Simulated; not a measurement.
# Na, PBE: a self-consistent calculation at fixed positions

Program: an electronic-structure code (development build), plane waves with its own PAW datasets. The system is an isolated atom, molecule or cluster in a periodic box.

## Input

Lengths are in Å, energies in eV and positions fractional. Keys for the starting density, mixing and convergence are left out.

```yaml
crystal:
  lattice:
    - [7.333788, 0.0, 0.0]
    - [0.0, 5.502109, 0.0]
    - [0.0, 0.0, 8.33642]
  atoms:
    - { symbol: Na, position: [0.473574, 0.987011, 0.091205] }
kpoints:
  mp_grid: { grid: [1, 1, 1], shift: [0.0, 0.0, 0.0] }
magnetization:
  spin_polarized: false
scf:
  occupations: { method: fermi_dirac }
  lower_state_search: "off"
hamiltonian:
  pseudopotentials: { kind: paw }
  xc: pbe
basis:
  ecutwfc: 420
```

## Result

- Free energy: -1485.7777 eV per cell, -1485.7777 eV per atom (its zero depends on the PAW datasets)
- Energy extrapolated to zero smearing: -1485.7084 eV per cell
- Valence electrons: 9
- k-points at the start of the run: 1
- Spin: not polarised

Electrons near each atom are the smooth valence density's integral over a sphere (radii in Å: Na 1.40). The spheres may overlap, only waves up to 11 Å⁻¹ are summed, and the values aren't ionic charges.

| Atom | Electrons |
|---|---|
| Na 1 | 8.12 |

Long-wave Fourier components of the smooth valence density, as its integral over the cell times exp(-iG·r), in electrons:

| h k l | d, Å | Re | Im |
|---|---|---|---|
| 0 0 1 | 8.336 | 7.04 | -4.54 |
| 1 0 0 | 7.334 | -8.08 | -1.35 |
| 1 0 1 | 5.506 | -7.19 | 3.10 |
| 1 0 -1 | 5.506 | -5.79 | -5.28 |
| 0 1 0 | 5.502 | 7.69 | 0.63 |
| 0 1 1 | 4.592 | 6.59 | -3.53 |
| 0 1 -1 | 4.592 | 5.93 | 4.55 |
| 1 1 0 | 4.401 | -7.18 | -1.82 |
| 1 -1 0 | 4.401 | -7.38 | -0.62 |
| 0 0 2 | 4.168 | 3.05 | -6.74 |
| 1 1 1 | 3.892 | -6.83 | 2.30 |
| 1 1 -1 | 3.892 | -4.91 | -5.27 |
| 1 -1 1 | 3.892 | -6.36 | 3.38 |
| 1 -1 -1 | 3.892 | -5.70 | -4.40 |

This state isn't known to be the ground state.
